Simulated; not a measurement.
# Ca2Ni2In2H2, a composed functional: a self-consistent calculation at fixed positions

Program: an electronic-structure code (development build), plane waves with its own PAW datasets. The cell is a known structure type with other elements put in, at an estimated volume. It was generated, and needn't be a real material.

## Input

Lengths are in Å, energies in eV and positions fractional. Keys for the starting density, mixing and convergence are left out.

```yaml
crystal:
  lattice:
    - [4.23686044, 0.0, 0.0]
    - [0.0, 4.23686044, 0.0]
    - [0.0, 0.0, 8.21703062]
  atoms:
    - { symbol: Ca, position: [0.25, 0.25, 0.1507] }
    - { symbol: Ca, position: [0.75, 0.75, 0.8493] }
    - { symbol: Ni, position: [0.75, 0.25, 0.5] }
    - { symbol: Ni, position: [0.25, 0.75, 0.5] }
    - { symbol: In, position: [0.25, 0.25, 0.6605] }
    - { symbol: In, position: [0.75, 0.75, 0.3395] }
    - { symbol: H, position: [0.75, 0.25, 0.0] }
    - { symbol: H, position: [0.25, 0.75, 0.0] }
kpoints:
  mp_grid: { grid: [4, 4, 3], shift: [0.0, 0.0, 0.5] }
magnetization:
  spin_polarized: false
scf:
  occupations: { method: fermi_dirac, width: 0.0304 }
  lower_state_search: "off"
hamiltonian:
  pseudopotentials: { kind: paw }
  xc:
    exchange: { pbe: { weight: 1.0, kappa: 0.829, mu: 0.1744 } }
    correlation: pbe
basis:
  ecutwfc: 420
```

## Result

- Free energy: -26407.6409 eV per cell, -3300.9551 eV per atom (its zero depends on the PAW datasets)
- Energy extrapolated to zero smearing: -26407.6354 eV per cell
- Valence electrons: 84
- k-points at the start of the run: 12
- Spin: not polarised

Electrons near each atom are the smooth valence density's integral over a sphere (radii in Å: Ca 1.40, Ni 1.38, In 1.40, H 0.66). The spheres may overlap, only waves up to 11 Å⁻¹ are summed, and the values aren't ionic charges.

| Atom | Electrons |
|---|---|
| Ca 1 | 8.38 |
| Ca 2 | 8.38 |
| Ni 3 | 17.65 |
| Ni 4 | 17.65 |
| In 5 | 11.72 |
| In 6 | 11.72 |
| H 7 | 0.62 |
| H 8 | 0.62 |

Long-wave Fourier components of the smooth valence density, as its integral over the cell times exp(-iG·r), in electrons:

| h k l | d, Å | Re | Im |
|---|---|---|---|
| 0 0 1 | 8.217 | -34.8 | 0.00 |
| 0 0 2 | 4.109 | 19.9 | 0.00 |
| 0 1 1 | 3.766 | 4.47 | 0.00 |
| 0 1 -1 | 3.766 | -4.47 | 0.00 |
| 1 0 1 | 3.766 | 4.47 | 0.00 |
| 1 0 -1 | 3.766 | -4.47 | 0.00 |
| 1 1 0 | 2.996 | 2.56 | 0.00 |
| 1 -1 0 | 2.996 | -2.56 | 0.00 |
| 0 1 2 | 2.950 | -23.8 | 0.00 |
| 0 1 -2 | 2.950 | 23.8 | 0.00 |
| 1 0 2 | 2.950 | -23.8 | 0.00 |
| 1 0 -2 | 2.950 | 23.8 | 0.00 |
| 1 1 1 | 2.815 | -23.5 | 0.00 |
| 1 1 -1 | 2.815 | -23.5 | 0.00 |

This state isn't known to be the ground state.
